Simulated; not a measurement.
# Se4Cd2Hg, PBE with spin-orbit coupling: a self-consistent calculation at fixed positions

Program: an electronic-structure code (development build), plane waves with its own PAW datasets. The cell is a known structure type with other elements put in, then strained and with its atoms displaced. It was generated, and needn't be a real material.

## Input

Lengths are in Å, energies in eV and positions fractional. Keys for the starting density, mixing and convergence are left out.

```yaml
crystal:
  lattice:
    - [0.089995, 5.915345, 0.114468]
    - [5.725171, 0.089995, 0.06535]
    - [2.846862, 2.896309, -5.411684]
  atoms:
    - { symbol: Se, position: [0.413698, 0.368307, 0.73822] }
    - { symbol: Se, position: [0.609411, 0.094325, 0.270802] }
    - { symbol: Se, position: [0.834538, 0.884352, 0.722661] }
    - { symbol: Se, position: [0.113541, 0.580969, 0.257865] }
    - { symbol: Cd, position: [0.743502, 0.244317, 0.520574] }
    - { symbol: Cd, position: [0.496541, 0.507376, 0.017608] }
    - { symbol: Hg, position: [0.004908, 0.000937, 0.987015] }
kpoints:
  mp_grid: { grid: [4, 4, 4], shift: [0.5, 0.0, 0.5] }
magnetization:
  noncollinear: true
  spin_orbit: true
scf:
  occupations: { method: gaussian, width: 0.0205 }
hamiltonian:
  pseudopotentials: { kind: paw_fr }
  xc: pbe
basis:
  ecutwfc: 420
```

## Result

- Free energy: -52243.0727 eV per cell, -7463.2961 eV per atom (its zero depends on the PAW datasets)
- Energy extrapolated to zero smearing: -52243.0718 eV per cell
- Valence electrons: 124
- k-points at the start of the run: 32
- Spin: spinor wavefunctions, with every site's spin moment under 0.01 μB

Electrons near each atom are the smooth valence density's integral over a sphere (radii in Å: Se 1.40, Cd 1.40, Hg 1.40). The spheres may overlap, only waves up to 11 Å⁻¹ are summed, and the values aren't ionic charges.

| Atom | Electrons |
|---|---|
| Se 1 | 15.23 |
| Se 2 | 15.02 |
| Se 3 | 15.37 |
| Se 4 | 15.21 |
| Cd 5 | 19.53 |
| Cd 6 | 19.07 |
| Hg 7 | 18.65 |

Long-wave Fourier components of the smooth valence density, as its integral over the cell times exp(-iG·r), in electrons:

| h k l | d, Å | Re | Im |
|---|---|---|---|
| 0 0 1 | 5.497 | 11.1 | 1.58 |
| 1 0 0 | 5.290 | -6.16 | 20.8 |
| 1 0 1 | 5.125 | -6.27 | -21.6 |
| 0 1 0 | 5.121 | 0.61 | -18.3 |
| 0 1 1 | 5.032 | -0.45 | 22.2 |
| 1 1 1 | 4.175 | 15.4 | 2.22 |
| 1 -1 0 | 4.050 | 14.2 | 4.76 |
| 1 1 0 | 3.395 | 35.3 | 45.5 |
| 1 -1 -1 | 3.278 | 37.5 | -41.9 |
| 1 1 2 | 3.258 | 49.2 | -48.1 |
| 1 -1 1 | 3.244 | 43.8 | 41.9 |
| 1 0 -1 | 3.169 | 6.03 | -14.8 |
| 0 1 -1 | 3.117 | -4.92 | 10.1 |
| 1 0 2 | 3.063 | 7.44 | 12.8 |

This state isn't known to be the ground state.
